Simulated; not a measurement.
# Ce2Mg4Cr2, r2SCAN +U: a self-consistent calculation at fixed positions

Program: an electronic-structure code (development build), plane waves with its own PAW datasets. The cell is a known structure type with other elements put in, at an estimated volume. It was generated, and needn't be a real material.

## Input

Lengths are in Å, energies in eV and positions fractional. Keys for the starting density, mixing and convergence are left out.

```yaml
crystal:
  lattice:
    - [3.75554055, 0.0, 0.0]
    - [0.0, 3.75554055, 0.0]
    - [0.0, 0.0, 9.52440069]
  atoms:
    - { symbol: Ce, position: [0.25, 0.25, 0.23673], spin: 1.0 }
    - { symbol: Ce, position: [0.75, 0.75, 0.76327], spin: 1.0 }
    - { symbol: Mg, position: [0.75, 0.25, 0.0] }
    - { symbol: Mg, position: [0.25, 0.75, 0.0] }
    - { symbol: Mg, position: [0.75, 0.75, 0.33681] }
    - { symbol: Mg, position: [0.25, 0.25, 0.66319] }
    - { symbol: Cr, position: [0.75, 0.25, 0.5], spin: 3.0 }
    - { symbol: Cr, position: [0.25, 0.75, 0.5], spin: 3.0 }
kpoints:
  mp_grid: { grid: [5, 5, 2], shift: [0.0, 0.0, 0.0] }
magnetization:
  spin_polarized: true
scf:
  occupations: { method: gaussian, width: 0.017 }
hamiltonian:
  pseudopotentials: { kind: paw }
  xc: r2scan
  hubbard:
    projectors: all-electron-ortho-atomic
    sites:
      - { species: Ce, l: f, u_eff: 2.51 }
      - { species: Cr, l: d, u_eff: 5.2 }
basis:
  ecutwfc: 500
```

## Result

- Free energy: -27636.1296 eV per cell, -3454.5162 eV per atom (its zero depends on the PAW datasets)
- Energy extrapolated to zero smearing: -27636.1293 eV per cell
- Valence electrons: 92
- k-points at the start of the run: 26 (the crystal's symmetry wasn't imposed)
- Spin: collinear
- Total spin moment of the cell: about 2.8 μB

Electrons near each atom are the smooth valence density's integral over a sphere (radii in Å: Ce 1.40, Mg 1.40, Cr 1.40). The spheres may overlap, only waves up to 11 Å⁻¹ are summed, and the values aren't ionic charges. The spin moments are the program's own, from other spheres that don't overlap.

| Atom | Electrons | Spin moment, μB |
|---|---|---|
| Ce 1 | 9.75 | 1.02 |
| Ce 2 | 9.75 | 1.02 |
| Mg 3 | 9.35 | 0.03 |
| Mg 4 | 9.34 | 0.03 |
| Mg 5 | 9.73 | 0.02 |
| Mg 6 | 9.73 | 0.02 |
| Cr 7 | 13.68 | 3.79 |
| Cr 8 | 13.69 | -3.75 |

Long-wave Fourier components of the smooth valence density, as its integral over the cell times exp(-iG·r), in electrons:

| h k l | d, Å | Re | Im |
|---|---|---|---|
| 0 0 1 | 9.524 | -15.8 | 0.00 |
| 0 0 2 | 4.762 | 16.8 | 0.00 |
| 0 1 1 | 3.494 | 1.46 | -0.02 |
| 0 1 -1 | 3.494 | -1.46 | -0.02 |
| 1 0 1 | 3.494 | 1.46 | 0.02 |
| 1 0 -1 | 3.494 | -1.46 | 0.02 |
| 0 0 3 | 3.175 | 7.08 | 0.00 |
| 0 1 2 | 2.949 | -13.9 | -0.01 |
| 0 1 -2 | 2.949 | 13.9 | -0.01 |
| 1 0 2 | 2.949 | -13.9 | 0.01 |
| 1 0 -2 | 2.949 | 13.9 | 0.01 |
| 1 1 0 | 2.656 | 10.1 | 0.00 |
| 1 -1 0 | 2.656 | -10.1 | 0.00 |
| 1 1 1 | 2.558 | 2.46 | 0.00 |

This state isn't known to be the ground state. An open f shell has many self-consistent states, and a run often ends in a higher one.
